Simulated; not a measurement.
# Mg2Al2F10, PBE: a self-consistent calculation at fixed positions

Program: an electronic-structure code (development build), plane waves with its own PAW datasets. The cell is strained, with displaced atoms. It was generated, and needn't be a real material.

## Input

Lengths are in Å, energies in eV and positions fractional. Keys for the starting density, mixing and convergence are left out.

```yaml
crystal:
  lattice:
    - [-0.05988, 0.016328, 7.115591]
    - [3.66081, -3.146615, 1.741135]
    - [3.683575, 3.138099, -1.802552]
  atoms:
    - { symbol: Mg, position: [0.014055, 0.993962, 0.971907] }
    - { symbol: Mg, position: [0.504443, 0.987747, 0.015546] }
    - { symbol: Al, position: [0.999011, 0.474751, 0.510081] }
    - { symbol: Al, position: [0.509156, 0.528255, 0.460341] }
    - { symbol: F, position: [0.977555, 0.744776, 0.732835] }
    - { symbol: F, position: [0.484465, 0.756072, 0.696852] }
    - { symbol: F, position: [0.010132, 0.285031, 0.247979] }
    - { symbol: F, position: [0.499839, 0.299826, 0.293118] }
    - { symbol: F, position: [0.265639, 0.495526, 0.532526] }
    - { symbol: F, position: [0.731261, 0.520465, 0.426893] }
    - { symbol: F, position: [0.327163, 0.848453, 0.194167] }
    - { symbol: F, position: [0.857426, 0.808981, 0.222702] }
    - { symbol: F, position: [0.147611, 0.208089, 0.790539] }
    - { symbol: F, position: [0.618238, 0.266789, 0.760064] }
kpoints:
  mp_grid: { grid: [3, 4, 4], shift: [0.5, 0.5, 0.5] }
magnetization:
  spin_polarized: false
scf:
  occupations: { method: fermi_dirac }
  lower_state_search: "off"
hamiltonian:
  pseudopotentials: { kind: paw }
  xc: pbe
basis:
  ecutwfc: 420
```

## Result

- Free energy: -13023.5916 eV per cell, -930.2565 eV per atom (its zero depends on the PAW datasets)
- Energy extrapolated to zero smearing: -13023.5916 eV per cell
- Valence electrons: 96
- k-points at the start of the run: 24
- Spin: not polarised

Electrons near each atom are the smooth valence density's integral over a sphere (radii in Å: Mg 1.40, Al 1.40, F 0.96). The spheres may overlap, only waves up to 11 Å⁻¹ are summed, and the values aren't ionic charges.

| Atom | Electrons |
|---|---|
| Mg 1 | 9.57 |
| Mg 2 | 8.94 |
| Al 3 | 5.06 |
| Al 4 | 7.03 |
| F 5 | 6.81 |
| F 6 | 6.81 |
| F 7 | 6.81 |
| F 8 | 6.91 |
| F 9 | 6.80 |
| F 10 | 6.91 |
| F 11 | 6.80 |
| F 12 | 6.74 |
| F 13 | 6.81 |
| F 14 | 6.78 |

Long-wave Fourier components of the smooth valence density, as its integral over the cell times exp(-iG·r), in electrons:

| h k l | d, Å | Re | Im |
|---|---|---|---|
| 1 0 0 | 6.206 | -1.38 | -2.12 |
| 0 1 0 | 4.784 | 4.66 | 0.69 |
| 0 0 1 | 4.773 | 2.44 | -0.99 |
| 1 0 -1 | 4.761 | 0.98 | -2.51 |
| 1 1 0 | 4.698 | 0.41 | -2.26 |
| 0 1 1 | 3.672 | 28.8 | 0.75 |
| 1 1 -1 | 3.607 | 2.51 | -5.73 |
| 1 -1 0 | 3.261 | 4.60 | -4.70 |
| 1 0 1 | 3.234 | 7.64 | -1.30 |
| 2 0 -1 | 3.223 | 0.98 | -5.73 |
| 1 -1 -1 | 3.182 | 0.28 | -2.94 |
| 2 1 0 | 3.181 | -4.54 | 0.33 |
| 0 1 -1 | 3.146 | 28.9 | -0.65 |
| 1 1 1 | 3.139 | -4.52 | -0.62 |

This state isn't known to be the ground state.
